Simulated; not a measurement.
# Rh3BLu, PBE: a self-consistent calculation at fixed positions

Program: an electronic-structure code (development build), plane waves with its own PAW datasets. The cell is strained, with displaced atoms. It was generated, and needn't be a real material.

## Input

Lengths are in Å, energies in eV and positions fractional. Keys for the starting density, mixing and convergence are left out.

```yaml
crystal:
  lattice:
    - [4.19734, -0.000672, 0.003089]
    - [-0.000672, 4.202792, -0.010665]
    - [0.003089, -0.010665, 4.194029]
  atoms:
    - { symbol: Rh, position: [0.990205, 0.475761, 0.509883] }
    - { symbol: Rh, position: [0.529364, 0.995962, 0.513978] }
    - { symbol: Rh, position: [0.528452, 0.502012, 0.980828] }
    - { symbol: B, position: [0.514659, 0.52702, 0.515791] }
    - { symbol: Lu, position: [0.974399, 0.921563, 0.009887] }
kpoints:
  mp_grid: { grid: [4, 4, 4], shift: [0.0, 0.5, 0.0] }
magnetization:
  spin_polarized: false
scf:
  occupations: { method: gaussian, width: 0.2934 }
hamiltonian:
  pseudopotentials: { kind: paw }
  xc: pbe
basis:
  ecutwfc: 420
```

## Result

- Free energy: -34100.2041 eV per cell, -6820.0408 eV per atom (its zero depends on the PAW datasets)
- Energy extrapolated to zero smearing: -34100.1294 eV per cell
- Valence electrons: 79
- k-points at the start of the run: 32
- Spin: not polarised

Electrons near each atom are the smooth valence density's integral over a sphere (radii in Å: Rh 1.40, B 1.15, Lu 1.40). The spheres may overlap, only waves up to 11 Å⁻¹ are summed, and the values aren't ionic charges.

| Atom | Electrons |
|---|---|
| Rh 1 | 16.47 |
| Rh 2 | 16.48 |
| Rh 3 | 16.54 |
| B 4 | 3.53 |
| Lu 5 | 23.06 |

Long-wave Fourier components of the smooth valence density, as its integral over the cell times exp(-iG·r), in electrons:

| h k l | d, Å | Re | Im |
|---|---|---|---|
| 0 1 0 | 4.203 | 2.67 | 8.42 |
| 1 0 0 | 4.197 | 5.05 | 9.08 |
| 0 0 1 | 4.194 | 4.85 | 2.56 |
| 0 1 -1 | 2.976 | 5.13 | 11.4 |
| 1 -1 0 | 2.970 | 6.98 | -4.03 |
| 1 1 0 | 2.969 | 4.36 | 7.43 |
| 1 0 1 | 2.969 | 7.28 | -0.83 |
| 1 0 -1 | 2.965 | 7.85 | 4.61 |
| 0 1 1 | 2.961 | 6.18 | 7.21 |
| 1 -1 1 | 2.429 | 38.3 | -9.91 |
| 1 1 -1 | 2.426 | 35.5 | 8.98 |
| 1 1 1 | 2.421 | 36.9 | 7.24 |
| 1 -1 -1 | 2.419 | 38.8 | -7.87 |
| 0 2 0 | 2.101 | 29.0 | 13.1 |

This state isn't known to be the ground state.
